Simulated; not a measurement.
# NRbTe6, r2SCAN: a self-consistent calculation at fixed positions

Program: an electronic-structure code (development build), plane waves with its own PAW datasets. The cell is a known structure type with other elements put in, at an estimated volume. It was generated, and needn't be a real material.

## Input

Lengths are in Å, energies in eV and positions fractional. Keys for the starting density, mixing and convergence are left out.

```yaml
crystal:
  lattice:
    - [4.748999, 2.741833, 3.238667]
    - [-4.748999, 2.741833, 3.238667]
    - [0.0, -5.483678, 3.238667]
  atoms:
    - { symbol: "N", position: [0.0, 0.0, 0.0] }
    - { symbol: Rb, position: [0.5, 0.5, 0.5] }
    - { symbol: Te, position: [0.716, 0.789, 0.103] }
    - { symbol: Te, position: [0.103, 0.716, 0.789] }
    - { symbol: Te, position: [0.789, 0.103, 0.716] }
    - { symbol: Te, position: [0.284, 0.211, 0.897] }
    - { symbol: Te, position: [0.897, 0.284, 0.211] }
    - { symbol: Te, position: [0.211, 0.897, 0.284] }
kpoints:
  mp_grid: { grid: [3, 3, 3], shift: [0.0, 0.0, 0.0] }
magnetization:
  spin_polarized: false
scf:
  occupations: { method: fermi_dirac }
  lower_state_search: "off"
hamiltonian:
  pseudopotentials: { kind: paw }
  xc: r2scan
basis:
  ecutwfc: 500
```

## Result

- Free energy: -45627.0315 eV per cell, -5703.3789 eV per atom (its zero depends on the PAW datasets)
- Energy extrapolated to zero smearing: -45626.9113 eV per cell
- Valence electrons: 110
- k-points at the start of the run: 6
- Spin: not polarised

Electrons near each atom are the smooth valence density's integral over a sphere (radii in Å: N 1.02, Rb 1.40, Te 1.40). The spheres may overlap, only waves up to 11 Å⁻¹ are summed, and the values aren't ionic charges.

| Atom | Electrons |
|---|---|
| N 1 | 4.77 |
| Rb 2 | 7.48 |
| Te 3 | 13.94 |
| Te 4 | 13.94 |
| Te 5 | 13.94 |
| Te 6 | 13.94 |
| Te 7 | 13.94 |
| Te 8 | 13.94 |

Long-wave Fourier components of the smooth valence density, as its integral over the cell times exp(-iG·r), in electrons:

| h k l | d, Å | Re | Im |
|---|---|---|---|
| 0 0 1 | 6.278 | 20.2 | 0.00 |
| 0 1 0 | 6.278 | 20.2 | 0.00 |
| 1 0 0 | 6.278 | 20.2 | 0.00 |
| 0 1 -1 | 4.749 | 4.08 | 0.00 |
| 1 0 -1 | 4.749 | 4.08 | 0.00 |
| 1 -1 0 | 4.749 | 4.08 | 0.00 |
| 0 1 1 | 4.183 | 14.3 | 0.00 |
| 1 1 0 | 4.183 | 14.3 | 0.00 |
| 1 0 1 | 4.183 | 14.3 | 0.00 |
| 1 1 -1 | 3.787 | 12.0 | 0.00 |
| 1 -1 1 | 3.787 | 12.0 | 0.00 |
| 1 -1 -1 | 3.787 | 12.0 | 0.00 |
| 1 1 1 | 3.239 | -47.4 | 0.00 |
| 0 0 2 | 3.139 | -21.8 | 0.00 |

This state isn't known to be the ground state.
